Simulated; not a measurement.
# Bi4Pd8, r2SCAN: a self-consistent calculation at fixed positions

Program: an electronic-structure code (development build), plane waves with its own PAW datasets. The cell is a known structure type with other elements put in, then strained and with its atoms displaced. It was generated, and needn't be a real material.

## Input

Lengths are in Å, energies in eV and positions fractional. Keys for the starting density, mixing and convergence are left out.

```yaml
crystal:
  lattice:
    - [6.028481, 0.014967, -0.013075]
    - [0.01091, 4.397224, 0.009103]
    - [-0.01812, 0.017306, 8.369381]
  atoms:
    - { symbol: Bi, position: [0.290963, 0.27568, 0.098918] }
    - { symbol: Bi, position: [0.244189, 0.704158, 0.60638] }
    - { symbol: Bi, position: [0.791782, 0.231435, 0.381981] }
    - { symbol: Bi, position: [0.756162, 0.767941, 0.913671] }
    - { symbol: Pd, position: [0.976656, 0.258425, 0.71424] }
    - { symbol: Pd, position: [0.573167, 0.71469, 0.19392] }
    - { symbol: Pd, position: [0.463208, 0.199397, 0.78388] }
    - { symbol: Pd, position: [0.006093, 0.735723, 0.283578] }
    - { symbol: Pd, position: [0.835782, 0.267972, 0.047327] }
    - { symbol: Pd, position: [0.637157, 0.761211, 0.585214] }
    - { symbol: Pd, position: [0.332165, 0.234214, 0.423267] }
    - { symbol: Pd, position: [0.1512, 0.761229, 0.92904] }
kpoints:
  mp_grid: { grid: [3, 4, 2], shift: [0.5, 0.5, 0.0] }
magnetization:
  spin_polarized: false
scf:
  occupations: { method: cold, width: 0.0661 }
  lower_state_search: "off"
hamiltonian:
  pseudopotentials: { kind: paw }
  xc: r2scan
basis:
  ecutwfc: 500
```

## Result

- Free energy: -105530.6634 eV per cell, -8794.2220 eV per atom (its zero depends on the PAW datasets)
- Energy extrapolated to zero smearing: -105530.6625 eV per cell
- Valence electrons: 204
- k-points at the start of the run: 12
- Spin: not polarised

Electrons near each atom are the smooth valence density's integral over a sphere (radii in Å: Bi 1.40, Pd 1.40). The spheres may overlap, only waves up to 11 Å⁻¹ are summed, and the values aren't ionic charges.

| Atom | Electrons |
|---|---|
| Bi 1 | 12.96 |
| Bi 2 | 13.09 |
| Bi 3 | 12.95 |
| Bi 4 | 13.24 |
| Pd 5 | 17.25 |
| Pd 6 | 17.39 |
| Pd 7 | 17.28 |
| Pd 8 | 17.32 |
| Pd 9 | 17.58 |
| Pd 10 | 17.45 |
| Pd 11 | 17.34 |
| Pd 12 | 17.55 |

Long-wave Fourier components of the smooth valence density, as its integral over the cell times exp(-iG·r), in electrons:

| h k l | d, Å | Re | Im |
|---|---|---|---|
| 0 0 1 | 8.369 | 5.98 | 2.09 |
| 1 0 0 | 6.028 | 2.09 | 4.10 |
| 1 0 -1 | 4.902 | 5.36 | 7.68 |
| 1 0 1 | 4.881 | 18.0 | 4.19 |
| 0 1 0 | 4.397 | -1.21 | 0.10 |
| 0 0 2 | 4.185 | -2.43 | -1.80 |
| 0 1 1 | 3.899 | 4.28 | 9.30 |
| 0 1 -1 | 3.886 | -6.98 | -5.31 |
| 1 1 0 | 3.561 | -10.1 | 1.63 |
| 1 -1 0 | 3.544 | 1.73 | 1.16 |
| 1 0 -2 | 3.445 | -5.24 | -12.8 |
| 1 0 2 | 3.431 | 3.70 | 8.86 |
| 1 1 1 | 3.278 | 11.3 | 0.98 |
| 1 1 -1 | 3.276 | 6.39 | 2.03 |

This state isn't known to be the ground state.
